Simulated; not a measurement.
# BYb, a composed functional: a self-consistent calculation at fixed positions

Program: an electronic-structure code (development build), plane waves with its own PAW datasets. The cell is a known structure type with other elements put in, then strained and with its atoms displaced. It was generated, and needn't be a real material.

## Input

Lengths are in Å, energies in eV and positions fractional. Keys for the starting density, mixing and convergence are left out.

```yaml
crystal:
  lattice:
    - [3.316953, 0.008987, 0.012995]
    - [0.008987, 3.262044, -0.014965]
    - [0.012995, -0.014965, 3.250995]
  atoms:
    - { symbol: B, position: [0.973266, 0.939366, 0.001663] }
    - { symbol: Yb, position: [0.504819, 0.406966, 0.493418] }
kpoints:
  mp_grid: { grid: [3, 3, 3], shift: [0, 0, 0] }
magnetization:
  spin_polarized: false
scf:
  occupations: { method: cold, width: 0.065 }
hamiltonian:
  pseudopotentials: { kind: paw }
  xc: { preset: r2scan0, exx: 0.112 }
basis:
  ecutwfc: 500
```

## Result

The hybrid ran on the mesh above. Its free energy and density were then corrected to a 5×6×6 mesh, by adding the change that an r2SCAN run showed between the two meshes.

- Free energy: -13958.8906 eV per cell, -6979.4453 eV per atom (its zero depends on the PAW datasets)
- Valence electrons: 27
- k-points at the start of the run: 14
- Spin: not polarised

Electrons near each atom are the smooth valence density's integral over a sphere (radii in Å: B 1.15, Yb 1.40). The spheres may overlap, only waves up to 11 Å⁻¹ are summed, and the values aren't ionic charges.

| Atom | Electrons |
|---|---|
| B 1 | 2.35 |
| Yb 2 | 22.13 |

Long-wave Fourier components of the smooth valence density, as its integral over the cell times exp(-iG·r), in electrons:

| h k l | d, Å | Re | Im |
|---|---|---|---|
| 1 0 0 | 3.317 | -15.8 | 0.81 |
| 0 1 0 | 3.262 | -12.9 | -8.96 |
| 0 0 1 | 3.251 | -15.7 | -0.73 |
| 1 1 0 | 2.332 | 12.3 | 7.61 |
| 1 0 1 | 2.331 | 14.5 | 0.27 |
| 1 -1 0 | 2.319 | 11.9 | -8.02 |
| 0 1 -1 | 2.313 | 12.4 | 7.34 |
| 1 0 -1 | 2.312 | 14.3 | -0.84 |
| 0 1 1 | 2.292 | 11.7 | 8.19 |
| 1 -1 1 | 1.899 | -9.30 | 6.12 |
| 1 1 -1 | 1.896 | -9.66 | -5.42 |
| 1 1 1 | 1.894 | -9.16 | -6.23 |
| 1 -1 -1 | 1.877 | -8.65 | 6.80 |
| 2 0 0 | 1.658 | 9.47 | -0.52 |

This state isn't known to be the ground state.
